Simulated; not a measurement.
# P4C2Si2, r2SCAN: a self-consistent calculation at fixed positions

Program: an electronic-structure code (development build), plane waves with its own PAW datasets. The cell is a known structure type with other elements put in, at an estimated volume, with no exact symmetry. It was generated, and needn't be a real material.

## Input

Lengths are in Å, energies in eV and positions fractional. Keys for the starting density, mixing and convergence are left out.

```yaml
crystal:
  lattice:
    - [0.06847001, 5.64282297, -0.0505305]
    - [5.62631427, 0.06847001, -0.00820888]
    - [2.85463402, 2.90022848, -5.02829148]
  atoms:
    - { symbol: P, position: [0.436894, 0.42036, 0.659666] }
    - { symbol: P, position: [0.642026, 0.083402, 0.243165] }
    - { symbol: P, position: [0.870264, 0.907794, 0.737044] }
    - { symbol: P, position: [0.178981, 0.598555, 0.25689] }
    - { symbol: C, position: [0.535416, 0.526689, 0.963646] }
    - { symbol: C, position: [0.264937, 0.749948, 0.488563] }
    - { symbol: Si, position: [0.989388, 0.991836, 0.99098] }
    - { symbol: Si, position: [0.788177, 0.234762, 0.509304] }
kpoints:
  mp_grid: { grid: [4, 4, 4], shift: [0.5, 0.0, 0.5] }
magnetization:
  spin_polarized: false
scf:
  occupations: { method: fermi_dirac, width: 0.0834 }
  lower_state_search: "off"
hamiltonian:
  pseudopotentials: { kind: paw }
  xc: r2scan
basis:
  ecutwfc: 500
```

## Result

- Free energy: -4807.3874 eV per cell, -600.9234 eV per atom (its zero depends on the PAW datasets)
- Energy extrapolated to zero smearing: -4807.3537 eV per cell
- Valence electrons: 36
- k-points at the start of the run: 32
- Spin: not polarised

Electrons near each atom are the smooth valence density's integral over a sphere (radii in Å: P 1.39, C 1.06, Si 1.40). The spheres may overlap, only waves up to 11 Å⁻¹ are summed, and the values aren't ionic charges.

| Atom | Electrons |
|---|---|
| P 1 | 4.35 |
| P 2 | 4.43 |
| P 3 | 4.78 |
| P 4 | 4.31 |
| C 5 | 3.15 |
| C 6 | 3.27 |
| Si 7 | 3.37 |
| Si 8 | 3.75 |

Long-wave Fourier components of the smooth valence density, as its integral over the cell times exp(-iG·r), in electrons:

| h k l | d, Å | Re | Im |
|---|---|---|---|
| 0 0 1 | 4.998 | -2.18 | 0.31 |
| 1 0 1 | 4.951 | -1.95 | 2.27 |
| 0 1 1 | 4.908 | 0.69 | -0.08 |
| 0 1 0 | 4.897 | -0.43 | 1.89 |
| 1 0 0 | 4.876 | -1.91 | 0.82 |
| 1 1 1 | 4.032 | -0.17 | 0.87 |
| 1 -1 0 | 3.936 | 0.55 | 3.35 |
| 1 1 2 | 3.161 | 7.74 | -7.15 |
| 1 1 0 | 3.116 | 8.28 | 5.96 |
| 1 -1 1 | 3.108 | 6.74 | 6.70 |
| 1 -1 -1 | 3.076 | 4.18 | -7.80 |
| 1 0 2 | 2.892 | -1.02 | -1.09 |
| 0 1 2 | 2.870 | -2.94 | 0.78 |
| 0 1 -1 | 2.864 | -0.58 | -0.28 |

This state isn't known to be the ground state.
